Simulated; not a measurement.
# S2Ag2Cu2, a composed functional: a self-consistent calculation at fixed positions

Program: an electronic-structure code (development build), plane waves with its own PAW datasets. The cell is strained, with displaced atoms. It was generated, and needn't be a real material.

## Input

Lengths are in Å, energies in eV and positions fractional. Keys for the starting density, mixing and convergence are left out.

```yaml
crystal:
  lattice:
    - [1.990064, 3.190938, 0.003194]
    - [2.017153, -3.207452, 0.002463]
    - [-0.011133, -0.000877, -7.785745]
  atoms:
    - { symbol: S, position: [0.793032, 0.261196, 0.747469] }
    - { symbol: S, position: [0.246168, 0.787491, 0.257574] }
    - { symbol: Ag, position: [0.945337, 0.962076, 0.975689] }
    - { symbol: Ag, position: [0.000375, 0.98199, 0.493474] }
    - { symbol: Cu, position: [0.45068, 0.552757, 0.76888], spin: 1.0 }
    - { symbol: Cu, position: [0.463165, 0.394972, 0.254626], spin: 1.0 }
kpoints:
  mp_grid: { grid: [3, 3, 1], shift: [0, 0, 0] }
magnetization:
  spin_polarized: true
scf:
  occupations: { method: fermi_dirac }
hamiltonian:
  pseudopotentials: { kind: paw }
  xc:
    exchange: hjs_pbesol
    correlation: pbesol
    exx: { coeff: 0.331, omega: 0.275 }
basis:
  ecutwfc: 420
```

## Result

The hybrid ran on the mesh above. Its free energy and density were then corrected to a 5×5×3 mesh, by adding the change that a PBEsol run showed between the two meshes.

- Free energy: -30089.5353 eV per cell, -5014.9225 eV per atom (its zero depends on the PAW datasets)
- Valence electrons: 88
- k-points at the start of the run: 5
- Spin: collinear, with every site's spin moment under 0.01 μB

Electrons near each atom are the smooth valence density's integral over a sphere (radii in Å: S 1.32, Ag 1.40, Cu 1.40). The spheres may overlap, only waves up to 11 Å⁻¹ are summed, and the values aren't ionic charges.

| Atom | Electrons |
|---|---|
| S 1 | 5.76 |
| S 2 | 5.85 |
| Ag 3 | 18.17 |
| Ag 4 | 18.15 |
| Cu 5 | 19.12 |
| Cu 6 | 19.20 |

Long-wave Fourier components of the smooth valence density, as the integral over the cell of the density times exp(-iG·r), in electrons:

| h k l | d, Å | Re | Im |
|---|---|---|---|
| 0 0 1 | 7.786 | 1.09 | 1.84 |
| 0 0 2 | 3.893 | -10.4 | 10.6 |
| 0 1 0 | 3.409 | 0.83 | 0.27 |
| 1 0 0 | 3.383 | -2.07 | -3.76 |
| 1 -1 0 | 3.199 | 46.3 | 2.46 |
| 0 1 -1 | 3.125 | 7.02 | 4.02 |
| 0 1 1 | 3.120 | -10.6 | 0.62 |
| 1 0 -1 | 3.106 | 2.88 | 1.64 |
| 1 0 1 | 3.100 | -7.19 | 6.39 |
| 1 -1 -1 | 2.959 | 17.1 | 4.27 |
| 1 -1 1 | 2.959 | -15.0 | 3.74 |
| 0 0 3 | 2.595 | -4.30 | 4.40 |
| 0 1 -2 | 2.567 | 45.9 | 7.21 |
| 0 1 2 | 2.562 | 42.5 | 8.39 |

This state isn't known to be the ground state.
